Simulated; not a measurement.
# BaP2Zn2, r2SCANh: a self-consistent calculation at fixed positions

Program: an electronic-structure code (development build), plane waves with its own PAW datasets. The cell is strained, with displaced atoms. It was generated, and needn't be a real material.

## Input

Lengths are in Å, energies in eV and positions fractional. Keys for the starting density, mixing and convergence are left out.

```yaml
crystal:
  lattice:
    - [-0.001389, 4.027501, 0.008754]
    - [4.02426, -0.001389, 0.005374]
    - [2.002592, 1.99865, -6.646228]
  atoms:
    - { symbol: Ba, position: [0.978294, 0.959854, 0.011965] }
    - { symbol: P, position: [0.352199, 0.381468, 0.276932] }
    - { symbol: P, position: [0.628512, 0.652022, 0.707247] }
    - { symbol: Zn, position: [0.759667, 0.235837, 0.494776] }
    - { symbol: Zn, position: [0.209236, 0.741168, 0.498087] }
kpoints:
  mp_grid: { grid: [3, 3, 2], shift: [0, 0, 0] }
magnetization:
  spin_polarized: false
scf:
  occupations: { method: gaussian, width: 0.2536 }
hamiltonian:
  pseudopotentials: { kind: paw }
  xc: r2scanh
basis:
  ecutwfc: 500
```

## Result

The hybrid ran on the mesh above. Its free energy and density were then corrected to a 5×5×3 mesh, by adding the change that an r2SCAN run showed between the two meshes.

- Free energy: -14136.8367 eV per cell, -2827.3673 eV per atom (its zero depends on the PAW datasets)
- Valence electrons: 44
- k-points at the start of the run: 10
- Spin: not polarised

Electrons near each atom are the smooth valence density's integral over a sphere (radii in Å: Ba 1.40, P 1.39, Zn 1.40). The spheres may overlap, only waves up to 11 Å⁻¹ are summed, and the values aren't ionic charges.

| Atom | Electrons |
|---|---|
| Ba 1 | 7.33 |
| P 2 | 4.65 |
| P 3 | 4.64 |
| Zn 4 | 11.41 |
| Zn 5 | 11.42 |

Long-wave Fourier components of the smooth valence density, as the integral over the cell of the density times exp(-iG·r), in electrons:

| h k l | d, Å | Re | Im |
|---|---|---|---|
| 0 0 1 | 6.653 | -16.1 | -1.16 |
| 1 0 0 | 3.859 | 4.16 | 0.74 |
| 0 1 0 | 3.855 | 1.32 | 1.68 |
| 1 0 1 | 3.850 | -1.32 | -0.42 |
| 0 1 1 | 3.849 | 0.96 | 1.03 |
| 0 0 2 | 3.327 | 17.6 | -0.24 |
| 1 0 -1 | 2.988 | 3.68 | 0.52 |
| 0 1 -1 | 2.984 | 6.20 | 0.57 |
| 0 1 2 | 2.976 | 7.24 | 0.40 |
| 1 0 2 | 2.975 | 8.82 | 0.81 |
| 1 -1 0 | 2.848 | -9.87 | -0.20 |
| 1 1 1 | 2.846 | -9.79 | -2.18 |
| 1 1 0 | 2.621 | 17.3 | 3.61 |
| 1 -1 -1 | 2.619 | 17.3 | -0.13 |

This state isn't known to be the ground state.
